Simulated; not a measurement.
# O6Cr2In2, r2SCAN: a self-consistent calculation at fixed positions

Program: an electronic-structure code (development build), plane waves with its own PAW datasets. The cell is a known structure type with other elements put in, at an estimated volume. It was generated, and needn't be a real material.

## Input

Lengths are in Å, energies in eV and positions fractional. Keys for the starting density, mixing and convergence are left out.

```yaml
crystal:
  lattice:
    - [1.62792422, 2.81964289, 0.0]
    - [-1.62792422, 2.81964289, 0.0]
    - [0.0, 0.0, 11.84203956]
  atoms:
    - { symbol: O, position: [0.3333, 0.3334, 0.0861] }
    - { symbol: O, position: [0.6666, 0.6667, 0.5861] }
    - { symbol: O, position: [0.3333, 0.3334, 0.4139] }
    - { symbol: O, position: [0.6667, 0.6667, 0.9139] }
    - { symbol: O, position: [0.0, 0.0, 0.25] }
    - { symbol: O, position: [0.0, 0.0, 0.75] }
    - { symbol: Cr, position: [0.3333, 0.3334, 0.25] }
    - { symbol: Cr, position: [0.6666, 0.6667, 0.75] }
    - { symbol: In, position: [0.0, 0.0, 0.0] }
    - { symbol: In, position: [0.0, 0.0, 0.5] }
kpoints:
  mp_grid: { grid: [6, 6, 2], shift: [0.0, 0.0, 0.0] }
magnetization:
  spin_polarized: false
scf:
  occupations: { method: fermi_dirac }
  lower_state_search: "off"
hamiltonian:
  pseudopotentials: { kind: paw }
  xc: r2scan
basis:
  ecutwfc: 500
```

## Result

- Free energy: -21401.5420 eV per cell, -2140.1542 eV per atom (its zero depends on the PAW datasets)
- Energy extrapolated to zero smearing: -21401.3970 eV per cell
- Valence electrons: 90
- k-points at the start of the run: 40
- Spin: not polarised

Electrons near each atom are the smooth valence density's integral over a sphere (radii in Å: O 0.95, Cr 1.40, In 1.40). The spheres may overlap, only waves up to 11 Å⁻¹ are summed, and the values aren't ionic charges.

| Atom | Electrons |
|---|---|
| O 1 | 5.82 |
| O 2 | 5.82 |
| O 3 | 5.82 |
| O 4 | 5.82 |
| O 5 | 5.80 |
| O 6 | 5.80 |
| Cr 7 | 14.45 |
| Cr 8 | 14.45 |
| In 9 | 11.77 |
| In 10 | 11.77 |

Long-wave Fourier components of the smooth valence density, as the integral over the cell of the density times exp(-iG·r), in electrons:

| h k l | d, Å | Re | Im |
|---|---|---|---|
| 0 0 2 | 5.921 | -3.33 | 0.00 |
| 0 0 4 | 2.961 | 32.0 | 0.00 |
| 0 1 0 | 2.820 | 5.27 | 0.01 |
| 1 0 0 | 2.820 | 5.27 | 0.00 |
| 1 1 0 | 2.820 | 5.28 | 0.00 |
| 0 1 1 | 2.743 | -22.8 | 0.01 |
| 0 1 -1 | 2.743 | 22.8 | -0.01 |
| 1 0 1 | 2.743 | -22.8 | 0.00 |
| 1 0 -1 | 2.743 | 22.8 | 0.01 |
| 1 1 1 | 2.743 | 22.8 | 0.00 |
| 1 1 -1 | 2.743 | -22.8 | 0.00 |
| 0 1 2 | 2.546 | 9.51 | 0.00 |
| 0 1 -2 | 2.546 | 9.51 | 0.00 |
| 1 0 2 | 2.546 | 9.51 | 0.00 |

This state isn't known to be the ground state. Spin polarisation was switched off, and a magnetic state may lie much lower.
